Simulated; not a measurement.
# Rh2O4, r2SCAN +U: a self-consistent calculation at fixed positions

Program: an electronic-structure code (development build), plane waves with its own PAW datasets. The cell is a known structure type with other elements put in, at an estimated volume. It was generated, and needn't be a real material.

## Input

Lengths are in Å, energies in eV and positions fractional. Keys for the starting density, mixing and convergence are left out.

```yaml
crystal:
  lattice:
    - [4.4953135, 0.0, 0.0]
    - [0.0, 4.4953135, 0.0]
    - [0.0, 0.0, 2.95500186]
  atoms:
    - { symbol: Rh, position: [0.0, 0.0, 0.0], spin: 5.0 }
    - { symbol: Rh, position: [0.5, 0.5, 0.5], spin: 5.0 }
    - { symbol: O, position: [0.304, 0.304, 0.0] }
    - { symbol: O, position: [0.696, 0.696, 0.0] }
    - { symbol: O, position: [0.804, 0.196, 0.5] }
    - { symbol: O, position: [0.196, 0.804, 0.5] }
kpoints:
  mp_grid: { grid: [4, 4, 6], shift: [0.5, 0.5, 0.0] }
magnetization:
  spin_polarized: true
scf:
  occupations: { method: fermi_dirac }
hamiltonian:
  pseudopotentials: { kind: paw }
  xc: r2scan
  hubbard:
    projectors: all-electron-ortho-atomic
    sites: [{ species: Rh, l: d, u_eff: 1.43 }]
basis:
  ecutwfc: 500
```

## Result

- Free energy: -15097.9220 eV per cell, -2516.3203 eV per atom (its zero depends on the PAW datasets)
- Energy extrapolated to zero smearing: -15097.8807 eV per cell
- Valence electrons: 58
- k-points at the start of the run: 12
- Spin: collinear
- Total spin moment of the cell: about 1.3 μB

Electrons near each atom are the smooth valence density's integral over a sphere (radii in Å: Rh 1.40, O 0.95). The spheres may overlap, only waves up to 11 Å⁻¹ are summed, and the values aren't ionic charges. The spin moments are the program's own, from other spheres that don't overlap.

| Atom | Electrons | Spin moment, μB |
|---|---|---|
| Rh 1 | 17.27 | 0.28 |
| Rh 2 | 17.27 | 0.28 |
| O 3 | 5.79 | 0.14 |
| O 4 | 5.79 | 0.14 |
| O 5 | 5.79 | 0.14 |
| O 6 | 5.79 | 0.14 |

Long-wave Fourier components of the smooth valence density, as its integral over the cell times exp(-iG·r), in electrons:

| h k l | d, Å | Re | Im |
|---|---|---|---|
| 1 1 0 | 3.179 | 23.9 | 0.00 |
| 1 -1 0 | 3.179 | 23.9 | 0.00 |
| 0 1 1 | 2.469 | 12.4 | 0.00 |
| 0 1 -1 | 2.469 | 12.4 | 0.00 |
| 1 0 1 | 2.469 | 12.4 | 0.00 |
| 1 0 -1 | 2.469 | 12.4 | 0.00 |
| 0 2 0 | 2.248 | 4.97 | 0.00 |
| 2 0 0 | 2.248 | 4.97 | 0.00 |
| 1 1 1 | 2.164 | -11.8 | 0.00 |
| 1 1 -1 | 2.164 | -11.8 | 0.00 |
| 1 -1 1 | 2.164 | 11.8 | 0.00 |
| 1 -1 -1 | 2.164 | 11.8 | 0.00 |
| 1 2 0 | 2.010 | 7.23 | 0.00 |
| 1 -2 0 | 2.010 | -7.23 | 0.00 |

This state isn't known to be the ground state.
